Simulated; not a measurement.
# Cu3GeS4, r2SCAN: a self-consistent calculation at fixed positions

Program: an electronic-structure code (development build), plane waves with its own PAW datasets. The cell is a known structure type with other elements put in, at an estimated volume. It was generated, and needn't be a real material.

## Input

Lengths are in Å, energies in eV and positions fractional. Keys for the starting density, mixing and convergence are left out.

```yaml
crystal:
  lattice:
    - [0.0, 5.22234129, 0.0]
    - [5.22234129, 0.0, 0.0]
    - [2.61117015, 2.61117015, -5.21458283]
  atoms:
    - { symbol: Cu, position: [0.5, 0.5, 0.0] }
    - { symbol: Cu, position: [0.75, 0.25, 0.5] }
    - { symbol: Cu, position: [0.25, 0.75, 0.5] }
    - { symbol: Ge, position: [0.0, 0.0, 0.0] }
    - { symbol: S, position: [0.387, 0.387, 0.736] }
    - { symbol: S, position: [0.613, 0.123, 0.264] }
    - { symbol: S, position: [0.877, 0.877, 0.736] }
    - { symbol: S, position: [0.123, 0.613, 0.264] }
kpoints:
  mp_grid: { grid: [4, 4, 4], shift: [0.0, 0.0, 0.0] }
magnetization:
  spin_polarized: true
scf:
  occupations: { method: fermi_dirac }
hamiltonian:
  pseudopotentials: { kind: paw }
  xc: r2scan
basis:
  ecutwfc: 500
```

## Result

- Free energy: -27823.1918 eV per cell, -3477.8990 eV per atom (its zero depends on the PAW datasets)
- Energy extrapolated to zero smearing: -27823.1335 eV per cell
- Valence electrons: 95
- k-points at the start of the run: 13
- Spin: collinear, with every site's spin moment under 0.01 μB

Electrons near each atom are the smooth valence density's integral over a sphere (radii in Å: Cu 1.40, Ge 1.40, S 1.32). The spheres may overlap, only waves up to 11 Å⁻¹ are summed, and the values aren't ionic charges.

| Atom | Electrons |
|---|---|
| Cu 1 | 18.89 |
| Cu 2 | 19.09 |
| Cu 3 | 19.09 |
| Ge 4 | 13.07 |
| S 5 | 5.54 |
| S 6 | 5.54 |
| S 7 | 5.54 |
| S 8 | 5.54 |

Long-wave Fourier components of the smooth valence density, as its integral over the cell times exp(-iG·r), in electrons:

| h k l | d, Å | Re | Im |
|---|---|---|---|
| 0 0 1 | 5.215 | -6.81 | 0.00 |
| 0 1 0 | 4.670 | -5.61 | 0.00 |
| 0 1 1 | 4.670 | -5.61 | 0.00 |
| 1 0 0 | 4.670 | -5.61 | 0.00 |
| 1 0 1 | 4.670 | -5.61 | 0.00 |
| 1 1 1 | 3.693 | -5.25 | 0.00 |
| 1 -1 0 | 3.693 | -5.25 | 0.00 |
| 1 1 2 | 3.014 | 53.4 | -10.5 |
| 1 1 0 | 3.014 | 53.4 | 10.5 |
| 1 -1 1 | 3.014 | 53.4 | 10.5 |
| 1 -1 -1 | 3.014 | 53.4 | -10.5 |
| 0 1 2 | 2.894 | -4.79 | 0.00 |
| 0 1 -1 | 2.894 | -4.79 | 0.00 |
| 1 0 2 | 2.894 | -4.79 | 0.00 |

This state isn't known to be the ground state.
